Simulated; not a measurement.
# GdHg3, a composed functional: a self-consistent calculation at fixed positions

Program: an electronic-structure code (development build), plane waves with its own PAW datasets. The cell is a known structure type with other elements put in, at an estimated volume. It was generated, and needn't be a real material.

## Input

Lengths are in Å, energies in eV and positions fractional. Keys for the starting density, mixing and convergence are left out.

```yaml
crystal:
  lattice:
    - [4.52921, 0.0, 0.0]
    - [0.0, 4.52921, 0.0]
    - [0.0, 0.0, 4.52921]
  atoms:
    - { symbol: Gd, position: [0.0, 0.0, 0.0] }
    - { symbol: Hg, position: [0.0, 0.5, 0.5] }
    - { symbol: Hg, position: [0.5, 0.0, 0.5] }
    - { symbol: Hg, position: [0.5, 0.5, 0.0] }
kpoints:
  mp_grid: { grid: [4, 4, 4], shift: [0.5, 0.5, 0.5] }
magnetization:
  spin_polarized: false
scf:
  occupations: { method: fermi_dirac, width: 0.1211 }
  lower_state_search: standard
hamiltonian:
  pseudopotentials: { kind: paw }
  xc: { exchange: r2scan, correlation: pbe }
basis:
  ecutwfc: 500
```

## Result

- Free energy: -50816.9231 eV per cell, -12704.2308 eV per atom (its zero depends on the PAW datasets)
- Energy extrapolated to zero smearing: -50816.8135 eV per cell
- Valence electrons: 78
- k-points at the start of the run: 32 (the crystal's symmetry wasn't imposed)
- Spin: not polarised

Electrons near each atom are the smooth valence density's integral over a sphere (radii in Å: Gd 1.40, Hg 1.40). The spheres may overlap, only waves up to 11 Å⁻¹ are summed, and the values aren't ionic charges.

| Atom | Electrons |
|---|---|
| Gd 1 | 15.85 |
| Hg 2 | 18.66 |
| Hg 3 | 18.66 |
| Hg 4 | 18.66 |

Long-wave Fourier components of the smooth valence density, as the integral over the cell of the density times exp(-iG·r), in electrons:

| h k l | d, Å | Re | Im |
|---|---|---|---|
| 0 0 1 | 4.529 | -2.35 | 0.00 |
| 0 1 0 | 4.529 | -2.35 | 0.00 |
| 1 0 0 | 4.529 | -2.35 | 0.00 |
| 0 1 1 | 3.203 | -2.11 | 0.00 |
| 0 1 -1 | 3.203 | -2.12 | 0.00 |
| 1 0 1 | 3.203 | -2.11 | 0.00 |
| 1 0 -1 | 3.203 | -2.12 | 0.00 |
| 1 1 0 | 3.203 | -2.11 | 0.00 |
| 1 -1 0 | 3.203 | -2.12 | 0.00 |
| 1 1 1 | 2.615 | 42.3 | 0.00 |
| 1 1 -1 | 2.615 | 42.3 | 0.00 |
| 1 -1 1 | 2.615 | 42.3 | 0.00 |
| 1 -1 -1 | 2.615 | 42.3 | 0.00 |
| 0 0 2 | 2.265 | 35.8 | 0.00 |

This state isn't known to be the ground state. Spin polarisation was switched off, and a magnetic state may lie much lower.
